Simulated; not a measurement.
# Co3S2Sn2, r2SCAN: a self-consistent calculation at fixed positions

Program: an electronic-structure code (development build), plane waves with its own PAW datasets. The cell matches entry 1528948 of the Crystallography Open Database, at 1.040 times its volume per atom.

## Input

Lengths are in Å, energies in eV and positions fractional. Keys for the starting density, mixing and convergence are left out.

```yaml
crystal:
  lattice:
    - [2.71394206, 1.56689704, 4.43336979]
    - [-2.71394206, 1.56689704, 4.43336979]
    - [0.0, -3.13378394, 4.43336979]
  atoms:
    - { symbol: Co, position: [0.0, 0.0, 0.5] }
    - { symbol: Co, position: [0.5, 0.0, 0.0] }
    - { symbol: Co, position: [0.0, 0.5, 0.0] }
    - { symbol: S, position: [0.283, 0.283, 0.283] }
    - { symbol: S, position: [0.717, 0.717, 0.717] }
    - { symbol: Sn, position: [0.5, 0.5, 0.5] }
    - { symbol: Sn, position: [0.0, 0.0, 0.0] }
kpoints:
  mp_grid: { grid: [4, 4, 4], shift: [0.0, 0.0, 0.0] }
magnetization:
  spin_polarized: true
scf:
  occupations: { method: fermi_dirac, width: 0.0394 }
hamiltonian:
  pseudopotentials: { kind: paw }
  xc: r2scan
basis:
  ecutwfc: 500
```

## Result

- Free energy: -29285.4156 eV per cell, -4183.6308 eV per atom (its zero depends on the PAW datasets)
- Energy extrapolated to zero smearing: -29285.4087 eV per cell
- Valence electrons: 91
- k-points at the start of the run: 13
- Spin: collinear
- Total spin moment of the cell: about 1.0 μB

Electrons near each atom are the smooth valence density's integral over a sphere (radii in Å: Co 1.39, S 1.32, Sn 1.40). The spheres may overlap, only waves up to 11 Å⁻¹ are summed, and the values aren't ionic charges. The spin moments are the program's own, from other spheres that don't overlap.

| Atom | Electrons | Spin moment, μB |
|---|---|---|
| Co 1 | 17.10 | 0.46 |
| Co 2 | 17.10 | 0.46 |
| Co 3 | 17.10 | 0.46 |
| S 4 | 5.55 | -0.02 |
| S 5 | 5.55 | -0.02 |
| Sn 6 | 12.25 | -0.03 |
| Sn 7 | 12.21 | -0.04 |

Long-wave Fourier components of the smooth valence density, as its integral over the cell times exp(-iG·r), in electrons:

| h k l | d, Å | Re | Im |
|---|---|---|---|
| 1 1 1 | 4.433 | -39.3 | 0.00 |
| 0 0 1 | 4.432 | 13.0 | 0.00 |
| 0 1 0 | 4.432 | 13.0 | 0.00 |
| 1 0 0 | 4.432 | 13.0 | 0.00 |
| 0 1 1 | 3.838 | -1.15 | 0.00 |
| 1 0 1 | 3.838 | -1.15 | 0.00 |
| 1 1 0 | 3.838 | -1.15 | 0.00 |
| 1 1 2 | 2.715 | 5.73 | 0.00 |
| 1 2 1 | 2.715 | 5.73 | 0.00 |
| 2 1 1 | 2.715 | 5.73 | 0.00 |
| 0 1 -1 | 2.714 | 7.07 | 0.00 |
| 1 0 -1 | 2.714 | 7.07 | 0.00 |
| 1 -1 0 | 2.714 | 7.07 | 0.00 |
| 2 1 2 | 2.315 | 8.07 | 0.00 |

This state isn't known to be the ground state.
